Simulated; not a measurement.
# N2, r2SCAN: a self-consistent calculation at fixed positions

Program: an electronic-structure code (development build), plane waves with its own PAW datasets. The cell is a known structure type with other elements put in, then strained and with its atoms displaced. It was generated, and needn't be a real material.

## Input

Lengths are in Å, energies in eV and positions fractional. Keys for the starting density, mixing and convergence are left out.

```yaml
crystal:
  lattice:
    - [2.362893, 0.027131, -0.032127]
    - [-1.15795, 2.039835, 0.028679]
    - [-0.050044, 0.02269, 3.77136]
  atoms:
    - { symbol: "N", position: [0.38644, 0.732213, 0.244148] }
    - { symbol: "N", position: [0.618692, 0.351055, 0.751373] }
kpoints:
  mp_grid: { grid: [8, 9, 5], shift: [0.0, 0.5, 0.5] }
magnetization:
  spin_polarized: false
scf:
  occupations: { method: methfessel_paxton, width: 0.0165 }
  lower_state_search: "off"
hamiltonian:
  pseudopotentials: { kind: paw }
  xc: r2scan
basis:
  ecutwfc: 500
```

## Result

- Free energy: -759.8229 eV per cell, -379.9114 eV per atom (its zero depends on the PAW datasets)
- Energy extrapolated to zero smearing: -759.8229 eV per cell
- Valence electrons: 10
- k-points at the start of the run: 181
- Spin: not polarised

Electrons near each atom are the smooth valence density's integral over a sphere (radii in Å: N 1.02). The spheres may overlap, only waves up to 11 Å⁻¹ are summed, and the values aren't ionic charges.

| Atom | Electrons |
|---|---|
| N 1 | 4.11 |
| N 2 | 4.11 |

Long-wave Fourier components of the smooth valence density, as its integral over the cell times exp(-iG·r), in electrons:

| h k l | d, Å | Re | Im |
|---|---|---|---|
| 0 0 1 | 3.770 | 0.17 | 0.00 |
| 1 0 0 | 2.068 | -2.91 | 0.05 |
| 0 1 0 | 2.053 | -1.37 | 0.37 |
| 1 -1 0 | 2.027 | -1.29 | -0.32 |
| 0 0 2 | 1.885 | -3.34 | -0.09 |
| 1 0 -1 | 1.827 | 2.02 | -0.06 |
| 0 1 1 | 1.813 | 2.76 | -0.70 |
| 1 -1 -1 | 1.808 | -2.82 | -0.67 |
| 1 0 1 | 1.800 | -2.07 | 0.00 |
| 0 1 -1 | 1.793 | -2.73 | 0.77 |
| 1 -1 1 | 1.764 | 2.62 | 0.69 |
| 1 0 -2 | 1.405 | 1.21 | -0.05 |
| 1 -1 -2 | 1.401 | 0.49 | 0.11 |
| 0 1 2 | 1.397 | 0.63 | -0.15 |

This state isn't known to be the ground state.
